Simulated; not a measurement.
# Be2O2, r2SCAN: a self-consistent calculation at fixed positions

Program: an electronic-structure code (development build), plane waves with its own PAW datasets. The cell matches entry 9014057 of the Crystallography Open Database, at 1.010 times its volume per atom.

## Input

Lengths are in Å, energies in eV and positions fractional. Keys for the starting density, mixing and convergence are left out.

```yaml
crystal:
  lattice:
    - [1.363369, 2.36142, 0.0]
    - [-1.363369, 2.36142, 0.0]
    - [0.0, 0.0, 4.422295]
  atoms:
    - { symbol: Be, position: [0.33333, 0.33334, 0.0] }
    - { symbol: Be, position: [0.66666, 0.66667, 0.5] }
    - { symbol: O, position: [0.33333, 0.33334, 0.3785] }
    - { symbol: O, position: [0.66666, 0.66667, 0.8785] }
kpoints:
  mp_grid: { grid: [7, 7, 4], shift: [0.0, 0.0, 0.5] }
magnetization:
  spin_polarized: false
scf:
  occupations: { method: fermi_dirac }
  lower_state_search: "off"
hamiltonian:
  pseudopotentials: { kind: paw }
  xc: r2scan
basis:
  ecutwfc: 500
```

## Result

- Free energy: -1330.5232 eV per cell, -332.6308 eV per atom (its zero depends on the PAW datasets)
- Energy extrapolated to zero smearing: -1330.5232 eV per cell
- Valence electrons: 16
- k-points at the start of the run: 16
- Spin: not polarised

Electrons near each atom are the smooth valence density's integral over a sphere (radii in Å: Be 1.31, O 0.95). The spheres may overlap, only waves up to 11 Å⁻¹ are summed, and the values aren't ionic charges.

| Atom | Electrons |
|---|---|
| Be 1 | 4.18 |
| Be 2 | 4.18 |
| O 3 | 5.95 |
| O 4 | 5.95 |

Long-wave Fourier components of the smooth valence density, as its integral over the cell times exp(-iG·r), in electrons:

| h k l | d, Å | Re | Im |
|---|---|---|---|
| 1 0 0 | 2.361 | -4.04 | 0.00 |
| 0 1 0 | 2.361 | -4.04 | 0.00 |
| 1 1 0 | 2.361 | -4.04 | 0.00 |
| 0 0 2 | 2.211 | 0.66 | 7.07 |
| 1 0 1 | 2.083 | -3.93 | 3.88 |
| 1 0 -1 | 2.083 | 3.93 | 3.88 |
| 0 1 1 | 2.083 | -3.93 | 3.88 |
| 0 1 -1 | 2.083 | 3.93 | 3.88 |
| 1 1 1 | 2.083 | 3.93 | -3.88 |
| 1 1 -1 | 2.083 | -3.93 | -3.88 |
| 1 0 2 | 1.614 | -0.10 | -2.11 |
| 1 0 -2 | 1.614 | -0.10 | 2.11 |
| 0 1 2 | 1.614 | -0.10 | -2.11 |
| 0 1 -2 | 1.614 | -0.10 | 2.11 |

This state isn't known to be the ground state.
